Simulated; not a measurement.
# Zr2Te2Na, r2SCAN: a self-consistent calculation at fixed positions

Program: an electronic-structure code (development build), plane waves with its own PAW datasets. The system is an isolated atom, molecule or cluster in a periodic box.

## Input

Lengths are in Å, energies in eV and positions fractional. Keys for the starting density, mixing and convergence are left out.

```yaml
crystal:
  lattice:
    - [12.320245, 0.0, 0.0]
    - [0.0, 12.401153, 0.0]
    - [0.0, 0.0, 10.591435]
  atoms:
    - { symbol: Zr, position: [0.322530844, 0.55440103, 0.460927163], spin: 0.2 }
    - { symbol: Zr, position: [0.677469156, 0.638810211, 0.412219173], spin: 0.2 }
    - { symbol: Te, position: [0.469317136, 0.692694555, 0.372998352], spin: 0.2 }
    - { symbol: Te, position: [0.528963007, 0.498081397, 0.500749325], spin: 0.2 }
    - { symbol: Na, position: [0.589122722, 0.307305445, 0.627001648], spin: 0.2 }
kpoints:
  mp_grid: { grid: [1, 1, 1], shift: [0.0, 0.0, 0.0] }
magnetization:
  spin_polarized: true
scf:
  occupations: { method: gaussian, width: 0.0386 }
hamiltonian:
  pseudopotentials: { kind: paw }
  xc: r2scan
basis:
  ecutwfc: 500
```

## Result

- Free energy: -23861.6439 eV per cell, -4772.3288 eV per atom (its zero depends on the PAW datasets)
- Energy extrapolated to zero smearing: -23861.6439 eV per cell
- Valence electrons: 65
- k-points at the start of the run: 1
- Spin: collinear
- Total spin moment of the cell: about 5.0 μB

Electrons near each atom are the smooth valence density's integral over a sphere (radii in Å: Zr 1.40, Te 1.40, Na 1.40). The spheres may overlap, only waves up to 11 Å⁻¹ are summed, and the values aren't ionic charges. The spin moments are the program's own, from other spheres that don't overlap.

| Atom | Electrons | Spin moment, μB |
|---|---|---|
| Zr 1 | 10.10 | 1.12 |
| Zr 2 | 10.09 | 1.17 |
| Te 3 | 14.31 | -0.08 |
| Te 4 | 14.34 | -0.04 |
| Na 5 | 8.19 | -0.01 |

Long-wave Fourier components of the smooth valence density, as its integral over the cell times exp(-iG·r), in electrons:

| h k l | d, Å | Re | Im |
|---|---|---|---|
| 0 1 0 | 12.401 | -42.1 | 19.1 |
| 1 0 0 | 12.320 | -47.9 | 4.27 |
| 0 0 1 | 10.591 | -52.2 | -13.5 |
| 1 1 0 | 8.740 | 32.8 | -12.9 |
| 1 -1 0 | 8.740 | 27.5 | 11.9 |
| 0 1 1 | 8.054 | 56.3 | -6.91 |
| 0 1 -1 | 8.054 | 15.6 | -21.9 |
| 1 0 1 | 8.032 | 35.7 | 6.38 |
| 1 0 -1 | 8.032 | 40.7 | -11.7 |
| 1 1 1 | 6.741 | -42.7 | 8.22 |
| 1 1 -1 | 6.741 | -12.2 | 9.09 |
| 1 -1 1 | 6.741 | -7.29 | -17.1 |
| 1 -1 -1 | 6.741 | -41.0 | -1.10 |
| 0 2 0 | 6.201 | 3.58 | -19.2 |

This state isn't known to be the ground state.
